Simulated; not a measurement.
# Pr2Fe4, a composed functional: a self-consistent calculation at fixed positions

Program: an electronic-structure code (development build), plane waves with its own PAW datasets. The cell is strained, with displaced atoms. It was generated, and needn't be a real material.

## Input

Lengths are in Å, energies in eV and positions fractional. Keys for the starting density, mixing and convergence are left out.

```yaml
crystal:
  lattice:
    - [-0.001252, 3.876331, 3.858732]
    - [3.884111, -0.002122, 3.859602]
    - [3.881859, 3.87495, 0.00013]
  atoms:
    - { symbol: Pr, position: [0.981808, 0.010895, 0.018487] }
    - { symbol: Pr, position: [0.241376, 0.264505, 0.228143] }
    - { symbol: Fe, position: [0.599593, 0.676649, 0.656988] }
    - { symbol: Fe, position: [0.13036, 0.608804, 0.606365] }
    - { symbol: Fe, position: [0.600649, 0.606963, 0.151252] }
    - { symbol: Fe, position: [0.630163, 0.115959, 0.649107] }
kpoints:
  mp_grid: { grid: [4, 4, 4], shift: [0.5, 0.0, 0.5] }
magnetization:
  spin_polarized: false
scf:
  occupations: { method: gaussian, width: 0.0986 }
  lower_state_search: "off"
hamiltonian:
  pseudopotentials: { kind: paw }
  xc: { exchange: slater, correlation: lyp }
basis:
  ecutwfc: 420
```

## Result

- Free energy: -30923.6289 eV per cell, -5153.9381 eV per atom (its zero depends on the PAW datasets)
- Energy extrapolated to zero smearing: -30923.5533 eV per cell
- Valence electrons: 90
- k-points at the start of the run: 32
- Spin: not polarised

Electrons near each atom are the smooth valence density's integral over a sphere (radii in Å: Pr 1.40, Fe 1.40). The spheres may overlap, only waves up to 11 Å⁻¹ are summed, and the values aren't ionic charges.

| Atom | Electrons |
|---|---|
| Pr 1 | 10.45 |
| Pr 2 | 10.45 |
| Fe 3 | 15.48 |
| Fe 4 | 15.45 |
| Fe 5 | 15.48 |
| Fe 6 | 15.46 |

Long-wave Fourier components of the smooth valence density, as its integral over the cell times exp(-iG·r), in electrons:

| h k l | d, Å | Re | Im |
|---|---|---|---|
| 0 1 0 | 4.474 | -9.34 | 11.1 |
| 1 0 0 | 4.473 | -13.1 | 8.43 |
| 1 1 1 | 4.471 | -6.94 | -16.7 |
| 0 0 1 | 4.471 | -8.64 | 10.2 |
| 0 1 1 | 3.884 | -1.91 | 0.24 |
| 1 0 1 | 3.877 | -3.70 | -1.28 |
| 1 1 0 | 3.859 | 0.09 | 1.23 |
| 1 -1 0 | 2.745 | 8.34 | 9.48 |
| 1 1 2 | 2.742 | 10.2 | 7.01 |
| 1 2 1 | 2.738 | 11.3 | 12.4 |
| 1 0 -1 | 2.737 | 9.29 | 4.03 |
| 0 1 -1 | 2.735 | 9.98 | -7.58 |
| 2 1 1 | 2.735 | 9.31 | 2.57 |
| 0 2 1 | 2.341 | 18.2 | 9.97 |

This state isn't known to be the ground state.
